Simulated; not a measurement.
# Ca4H7, a composed functional: a self-consistent calculation at fixed positions

Program: an electronic-structure code (development build), plane waves with its own PAW datasets. The cell is a crystal's, with a point defect. It was generated, and needn't be a real material.

## Input

Lengths are in Å, energies in eV and positions fractional. Keys for the starting density, mixing and convergence are left out.

```yaml
crystal:
  lattice:
    - [6.272133, -0.087841, 0.03642]
    - [-0.052719, 3.611713, 0.059116]
    - [0.041347, 0.111824, 6.714799]
  atoms:
    - { symbol: Ca, position: [0.267592, 0.239953, 0.890873] }
    - { symbol: Ca, position: [0.241928, 0.79964, 0.393961] }
    - { symbol: Ca, position: [0.760085, 0.265137, 0.610997] }
    - { symbol: Ca, position: [0.722735, 0.736227, 0.111424] }
    - { symbol: H, position: [0.646716, 0.258908, 0.975699] }
    - { symbol: H, position: [0.865834, 0.757729, 0.451847] }
    - { symbol: H, position: [0.134178, 0.259007, 0.532222] }
    - { symbol: H, position: [0.384785, 0.724715, 0.017745] }
    - { symbol: H, position: [0.984157, 0.242756, 0.17325] }
    - { symbol: H, position: [0.521575, 0.742679, 0.678979] }
    - { symbol: H, position: [0.4861, 0.260326, 0.343359] }
kpoints:
  mp_grid: { grid: [3, 5, 3], shift: [0.0, 0.5, 0.0] }
magnetization:
  spin_polarized: false
scf:
  occupations: { method: fermi_dirac }
  lower_state_search: "off"
hamiltonian:
  pseudopotentials: { kind: paw }
  xc: { exchange: r2scan, correlation: pbe }
basis:
  ecutwfc: 500
```

## Result

- Free energy: -7404.8797 eV per cell, -673.1709 eV per atom (its zero depends on the PAW datasets)
- Energy extrapolated to zero smearing: -7404.8241 eV per cell
- Valence electrons: 47
- k-points at the start of the run: 23
- Spin: not polarised

Electrons near each atom are the smooth valence density's integral over a sphere (radii in Å: Ca 1.40, H 0.66). The spheres may overlap, only waves up to 11 Å⁻¹ are summed, and the values aren't ionic charges.

| Atom | Electrons |
|---|---|
| Ca 1 | 8.41 |
| Ca 2 | 8.43 |
| Ca 3 | 8.43 |
| Ca 4 | 8.46 |
| H 5 | 0.70 |
| H 6 | 0.68 |
| H 7 | 0.69 |
| H 8 | 0.70 |
| H 9 | 0.61 |
| H 10 | 0.63 |
| H 11 | 0.64 |

Long-wave Fourier components of the smooth valence density, as its integral over the cell times exp(-iG·r), in electrons:

| h k l | d, Å | Re | Im |
|---|---|---|---|
| 0 0 1 | 6.712 | -0.59 | -0.73 |
| 1 0 0 | 6.270 | -2.35 | 0.26 |
| 1 0 1 | 4.611 | -3.36 | -0.35 |
| 1 0 -1 | 4.553 | -3.55 | 0.80 |
| 0 1 0 | 3.609 | 0.94 | -1.12 |
| 0 0 2 | 3.356 | 6.80 | -0.47 |
| 0 1 1 | 3.224 | 12.0 | -1.19 |
| 1 -1 0 | 3.168 | 0.67 | -1.75 |
| 0 1 -1 | 3.135 | -14.1 | 0.70 |
| 2 0 0 | 3.135 | -20.5 | -0.44 |
| 1 1 0 | 3.090 | 0.06 | -4.31 |
| 1 0 2 | 2.974 | 21.1 | -0.99 |
| 1 0 -2 | 2.943 | -20.8 | -0.14 |
| 1 -1 -1 | 2.890 | 15.0 | 2.33 |

This state isn't known to be the ground state.
